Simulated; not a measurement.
# SnMo, r2SCAN: a self-consistent calculation at fixed positions

Program: an electronic-structure code (development build), plane waves with its own PAW datasets. The cell is a known structure type with other elements put in, at an estimated volume. It was generated, and needn't be a real material.

## Input

Lengths are in Å, energies in eV and positions fractional. Keys for the starting density, mixing and convergence are left out.

```yaml
crystal:
  lattice:
    - [0.0, 2.74794778, 2.74794778]
    - [2.74794778, 0.0, 2.74794778]
    - [2.74794778, 2.74794778, 0.0]
  atoms:
    - { symbol: Sn, position: [0.5, 0.5, 0.5] }
    - { symbol: Mo, position: [0.0, 0.0, 0.0] }
kpoints:
  mp_grid: { grid: [6, 6, 6], shift: [0.0, 0.0, 0.0] }
magnetization:
  spin_polarized: false
scf:
  occupations: { method: methfessel_paxton, width: 0.2699 }
  lower_state_search: "off"
hamiltonian:
  pseudopotentials: { kind: paw }
  xc: r2scan
basis:
  ecutwfc: 500
```

## Result

- Free energy: -11004.2838 eV per cell, -5502.1419 eV per atom (its zero depends on the PAW datasets)
- Energy extrapolated to zero smearing: -11004.2830 eV per cell
- Valence electrons: 28
- k-points at the start of the run: 16
- Spin: not polarised

Electrons near each atom are the smooth valence density's integral over a sphere (radii in Å: Sn 1.40, Mo 1.40). The spheres may overlap, only waves up to 11 Å⁻¹ are summed, and the values aren't ionic charges.

| Atom | Electrons |
|---|---|
| Sn 1 | 12.56 |
| Mo 2 | 12.57 |

Long-wave Fourier components of the smooth valence density, as its integral over the cell times exp(-iG·r), in electrons:

| h k l | d, Å | Re | Im |
|---|---|---|---|
| 0 0 1 | 3.173 | -0.41 | 0.00 |
| 0 1 0 | 3.173 | -0.41 | 0.00 |
| 1 0 0 | 3.173 | -0.41 | 0.00 |
| 1 1 1 | 3.173 | -0.41 | 0.00 |
| 0 1 1 | 2.748 | 14.5 | 0.00 |
| 1 0 1 | 2.748 | 14.5 | 0.00 |
| 1 1 0 | 2.748 | 14.5 | 0.00 |
| 0 1 -1 | 1.943 | 9.15 | 0.00 |
| 1 0 -1 | 1.943 | 9.15 | 0.00 |
| 1 1 2 | 1.943 | 9.15 | 0.00 |
| 1 2 1 | 1.943 | 9.15 | 0.00 |
| 1 -1 0 | 1.943 | 9.15 | 0.00 |
| 2 1 1 | 1.943 | 9.15 | 0.00 |
| 0 1 2 | 1.657 | -0.96 | 0.00 |

This state isn't known to be the ground state.
